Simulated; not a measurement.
# K2OsCl6Tb, BLYP: a self-consistent calculation at fixed positions

Program: an electronic-structure code (development build), plane waves with its own PAW datasets. The cell is a crystal's, with a point defect. It was generated, and needn't be a real material.

## Input

Lengths are in Å, energies in eV and positions fractional. Keys for the starting density, mixing and convergence are left out.

```yaml
crystal:
  lattice:
    - [-0.221385, 4.955088, 5.003623]
    - [5.010032, -0.174747, 4.956985]
    - [4.964949, 4.863368, -0.129664]
  atoms:
    - { symbol: K, position: [0.205702, 0.250697, 0.275016] }
    - { symbol: K, position: [0.771188, 0.758009, 0.731413] }
    - { symbol: Os, position: [0.996721, 0.026324, 0.956898] }
    - { symbol: Cl, position: [0.75325, 0.273682, 0.235114] }
    - { symbol: Cl, position: [0.241494, 0.768676, 0.233935] }
    - { symbol: Cl, position: [0.270543, 0.757357, 0.766075] }
    - { symbol: Cl, position: [0.728914, 0.274177, 0.758484] }
    - { symbol: Cl, position: [0.270971, 0.222198, 0.753984] }
    - { symbol: Cl, position: [0.729915, 0.779648, 0.234673] }
    - { symbol: Tb, position: [0.513736, 0.448262, 0.509669] }
kpoints:
  mp_grid: { grid: [3, 3, 3], shift: [0.5, 0.0, 0.5] }
magnetization:
  spin_polarized: false
scf:
  occupations: { method: gaussian, width: 0.0713 }
  lower_state_search: "off"
hamiltonian:
  pseudopotentials: { kind: paw }
  xc: blyp
basis:
  ecutwfc: 420
```

## Result

- Free energy: -30976.5812 eV per cell, -3097.6581 eV per atom (its zero depends on the PAW datasets)
- Energy extrapolated to zero smearing: -30976.5513 eV per cell
- Valence electrons: 95
- k-points at the start of the run: 14
- Spin: not polarised

Electrons near each atom are the smooth valence density's integral over a sphere (radii in Å: K 1.40, Os 1.40, Cl 1.28, Tb 1.40). The spheres may overlap, only waves up to 11 Å⁻¹ are summed, and the values aren't ionic charges.

| Atom | Electrons |
|---|---|
| K 1 | 7.78 |
| K 2 | 7.78 |
| Os 3 | 14.69 |
| Cl 4 | 6.36 |
| Cl 5 | 6.25 |
| Cl 6 | 6.29 |
| Cl 7 | 6.44 |
| Cl 8 | 6.40 |
| Cl 9 | 6.24 |
| Tb 10 | 17.29 |

Long-wave Fourier components of the smooth valence density, as its integral over the cell times exp(-iG·r), in electrons:

| h k l | d, Å | Re | Im |
|---|---|---|---|
| 1 0 0 | 5.962 | -2.21 | 1.88 |
| 0 1 0 | 5.892 | -0.29 | -7.21 |
| 0 0 1 | 5.820 | -2.34 | 4.62 |
| 1 1 1 | 5.625 | -2.14 | -1.35 |
| 0 1 1 | 5.090 | 25.0 | 6.33 |
| 1 1 0 | 5.042 | 25.1 | -1.09 |
| 1 0 1 | 4.991 | 24.4 | -1.08 |
| 1 -1 0 | 3.663 | 25.2 | -4.40 |
| 1 0 -1 | 3.647 | 25.7 | -0.42 |
| 0 1 -1 | 3.579 | 24.6 | 1.37 |
| 1 2 1 | 3.521 | 24.9 | 6.79 |
| 2 1 1 | 3.516 | 25.3 | 0.87 |
| 1 1 2 | 3.473 | 25.4 | 7.58 |
| 1 -1 -1 | 3.134 | -7.81 | 2.85 |

This state isn't known to be the ground state.
